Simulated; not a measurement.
# Ho3Ag2Ge3, PBE: a self-consistent calculation at fixed positions

Program: an electronic-structure code (development build), plane waves with its own PAW datasets. The cell is a crystal's, with a point defect. It was generated, and needn't be a real material.

## Input

Lengths are in Å, energies in eV and positions fractional. Keys for the starting density, mixing and convergence are left out.

```yaml
crystal:
  lattice:
    - [7.249731, 0.001871, -0.070639]
    - [-3.623246, 6.215661, 0.057417]
    - [-0.041732, 0.015075, 4.186575]
  atoms:
    - { symbol: Ho, position: [0.588846, 0.015568, 0.001634] }
    - { symbol: Ho, position: [0.422125, 0.430703, 0.008571] }
    - { symbol: Ho, position: [0.001298, 0.571811, 0.008654] }
    - { symbol: Ag, position: [0.324988, 0.670415, 0.503047] }
    - { symbol: Ag, position: [0.002742, 0.01769, 0.00634] }
    - { symbol: Ge, position: [0.237902, 0.97764, 0.472518] }
    - { symbol: Ge, position: [0.742896, 0.739498, 0.491696] }
    - { symbol: Ge, position: [0.025221, 0.257342, 0.470989] }
kpoints:
  mp_grid: { grid: [3, 3, 4], shift: [0.5, 0.5, 0.5] }
magnetization:
  spin_polarized: false
scf:
  occupations: { method: fermi_dirac }
  lower_state_search: "off"
hamiltonian:
  pseudopotentials: { kind: paw }
  xc: pbe
basis:
  ecutwfc: 420
```

## Result

- Free energy: -62019.7971 eV per cell, -7752.4746 eV per atom (its zero depends on the PAW datasets)
- Energy extrapolated to zero smearing: -62018.7576 eV per cell
- Valence electrons: 143
- k-points at the start of the run: 18
- Spin: not polarised

Electrons near each atom are the smooth valence density's integral over a sphere (radii in Å: Ho 1.40, Ag 1.40, Ge 1.40). The spheres may overlap, only waves up to 11 Å⁻¹ are summed, and the values aren't ionic charges.

| Atom | Electrons |
|---|---|
| Ho 1 | 18.91 |
| Ho 2 | 18.96 |
| Ho 3 | 18.94 |
| Ag 4 | 18.32 |
| Ag 5 | 18.22 |
| Ge 6 | 12.86 |
| Ge 7 | 12.79 |
| Ge 8 | 12.93 |

Long-wave Fourier components of the smooth valence density, as its integral over the cell times exp(-iG·r), in electrons:

| h k l | d, Å | Re | Im |
|---|---|---|---|
| 1 0 0 | 6.264 | 8.70 | -16.6 |
| 1 -1 0 | 6.260 | 5.80 | 16.8 |
| 0 1 0 | 6.216 | 4.85 | 13.4 |
| 0 0 1 | 4.186 | 15.1 | -6.88 |
| 2 -1 0 | 3.624 | 1.31 | -3.41 |
| 1 1 0 | 3.599 | 1.23 | 4.62 |
| 1 -2 0 | 3.597 | -4.55 | 6.79 |
| 1 -1 -1 | 3.513 | -0.79 | -7.49 |
| 1 0 -1 | 3.502 | 0.51 | 16.9 |
| 0 1 1 | 3.484 | -1.95 | -17.4 |
| 0 1 -1 | 3.461 | 0.87 | -15.3 |
| 1 0 1 | 3.459 | -2.72 | 11.6 |
| 1 -1 1 | 3.447 | -1.42 | -9.90 |
| 2 0 0 | 3.132 | 22.9 | 3.45 |

This state isn't known to be the ground state.
